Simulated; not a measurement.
# Nb8O23K8, r2SCAN: a self-consistent calculation at fixed positions

Program: an electronic-structure code (development build), plane waves with its own PAW datasets. The cell is a crystal's, with a point defect. It was generated, and needn't be a real material.

## Input

Lengths are in Å, energies in eV and positions fractional. Keys for the starting density, mixing and convergence are left out.

```yaml
crystal:
  lattice:
    - [8.14061846, 0.0, 0.0]
    - [0.0, 8.14061846, 0.0]
    - [0.0, 0.0, 8.14061846]
  atoms:
    - { symbol: Nb, position: [0.0, 0.0, 0.0] }
    - { symbol: Nb, position: [0.0, 0.0, 0.5] }
    - { symbol: Nb, position: [0.0, 0.5, 0.0] }
    - { symbol: Nb, position: [0.0, 0.5, 0.5] }
    - { symbol: Nb, position: [0.5, 0.0, 0.0] }
    - { symbol: Nb, position: [0.5, 0.0, 0.5] }
    - { symbol: Nb, position: [0.5, 0.5, 0.0], spin: 1.0 }
    - { symbol: Nb, position: [0.5, 0.5, 0.5], spin: 1.0 }
    - { symbol: O, position: [0.25, 0.0, 0.0] }
    - { symbol: O, position: [0.25, 0.0, 0.5] }
    - { symbol: O, position: [0.25, 0.5, 0.0] }
    - { symbol: O, position: [0.25, 0.5, 0.5] }
    - { symbol: O, position: [0.75, 0.0, 0.0] }
    - { symbol: O, position: [0.75, 0.0, 0.5] }
    - { symbol: O, position: [0.75, 0.5, 0.0] }
    - { symbol: O, position: [0.75, 0.5, 0.5] }
    - { symbol: O, position: [0.0, 0.25, 0.0] }
    - { symbol: O, position: [0.0, 0.25, 0.5] }
    - { symbol: O, position: [0.0, 0.75, 0.0] }
    - { symbol: O, position: [0.0, 0.75, 0.5] }
    - { symbol: O, position: [0.5, 0.25, 0.0] }
    - { symbol: O, position: [0.5, 0.25, 0.5] }
    - { symbol: O, position: [0.5, 0.75, 0.0] }
    - { symbol: O, position: [0.5, 0.75, 0.5] }
    - { symbol: O, position: [0.0, 0.0, 0.25] }
    - { symbol: O, position: [0.0, 0.0, 0.75] }
    - { symbol: O, position: [0.0, 0.5, 0.25] }
    - { symbol: O, position: [0.0, 0.5, 0.75] }
    - { symbol: O, position: [0.5, 0.0, 0.25] }
    - { symbol: O, position: [0.5, 0.0, 0.75] }
    - { symbol: O, position: [0.5, 0.5, 0.25] }
    - { symbol: K, position: [0.25, 0.25, 0.25] }
    - { symbol: K, position: [0.25, 0.25, 0.75] }
    - { symbol: K, position: [0.25, 0.75, 0.25] }
    - { symbol: K, position: [0.25, 0.75, 0.75] }
    - { symbol: K, position: [0.75, 0.25, 0.25] }
    - { symbol: K, position: [0.75, 0.25, 0.75] }
    - { symbol: K, position: [0.75, 0.75, 0.25] }
    - { symbol: K, position: [0.75, 0.75, 0.75] }
kpoints:
  mp_grid: { grid: [3, 3, 3], shift: [0.0, 0.0, 0.0] }
magnetization:
  spin_polarized: true
scf:
  occupations: { method: gaussian, width: 0.0571 }
hamiltonian:
  pseudopotentials: { kind: paw }
  xc: r2scan
basis:
  ecutwfc: 500
```

## Result

- Free energy: -61970.2917 eV per cell, -1588.9818 eV per atom (its zero depends on the PAW datasets)
- Energy extrapolated to zero smearing: -61970.2870 eV per cell
- Valence electrons: 314
- k-points at the start of the run: 14 (the crystal's symmetry wasn't imposed)
- Spin: collinear

Electrons near each atom are the smooth valence density's integral over a sphere (radii in Å: Nb 1.40, O 0.95, K 1.40). The spheres may overlap, only waves up to 11 Å⁻¹ are summed, and the values aren't ionic charges. The spin moments are the program's own, from other spheres that don't overlap.

| Atom | Electrons | Spin moment, μB |
|---|---|---|
| Nb 1 | 11.61 | 0.01 |
| Nb 2 | 11.61 | 0.01 |
| Nb 3 | 11.62 | 0.01 |
| Nb 4 | 11.62 | 0.01 |
| Nb 5 | 11.62 | 0.01 |
| Nb 6 | 11.62 | 0.01 |
| Nb 7 | 11.48 | 0.11 |
| Nb 8 | 11.48 | 0.11 |
| O 9 | 5.74 | 0.00 |
| O 10 | 5.74 | 0.00 |
| O 11 | 5.73 | 0.00 |
| O 12 | 5.73 | 0.00 |
| O 13 | 5.74 | 0.00 |
| O 14 | 5.74 | 0.00 |
| O 15 | 5.73 | 0.00 |
| O 16 | 5.73 | 0.00 |
| O 17 | 5.74 | 0.00 |
| O 18 | 5.74 | 0.00 |
| O 19 | 5.74 | 0.00 |
| O 20 | 5.74 | 0.00 |
| O 21 | 5.73 | 0.00 |
| O 22 | 5.73 | 0.00 |
| O 23 | 5.73 | 0.00 |
| O 24 | 5.73 | 0.00 |
| O 25 | 5.74 | 0.00 |
| O 26 | 5.74 | 0.00 |
| O 27 | 5.74 | 0.00 |
| O 28 | 5.74 | 0.00 |
| O 29 | 5.74 | 0.00 |
| O 30 | 5.74 | 0.00 |
| O 31 | 5.71 | 0.04 |
| K 32 | 7.90 | 0.00 |
| K 33 | 7.90 | 0.01 |
| K 34 | 7.90 | 0.00 |
| K 35 | 7.90 | 0.01 |
| K 36 | 7.90 | 0.00 |
| K 37 | 7.90 | 0.01 |
| K 38 | 7.90 | 0.00 |
| K 39 | 7.90 | 0.01 |

Long-wave Fourier components of the smooth valence density, as its integral over the cell times exp(-iG·r), in electrons:

| h k l | d, Å | Re | Im |
|---|---|---|---|
| 0 0 1 | 8.141 | 0.00 | -5.89 |
| 0 1 0 | 8.141 | 5.93 | 0.00 |
| 1 0 0 | 8.141 | 5.93 | 0.00 |
| 0 1 1 | 5.756 | 0.00 | 5.67 |
| 0 1 -1 | 5.756 | 0.00 | -5.67 |
| 1 0 1 | 5.756 | 0.00 | 5.67 |
| 1 0 -1 | 5.756 | 0.00 | -5.67 |
| 1 1 0 | 5.756 | -5.67 | 0.00 |
| 1 -1 0 | 5.756 | -5.67 | 0.00 |
| 1 1 1 | 4.700 | 0.00 | -5.47 |
| 1 1 -1 | 4.700 | 0.00 | 5.47 |
| 1 -1 1 | 4.700 | 0.00 | -5.47 |
| 1 -1 -1 | 4.700 | 0.00 | 5.47 |
| 0 0 2 | 4.070 | 64.7 | 0.00 |

This state isn't known to be the ground state.
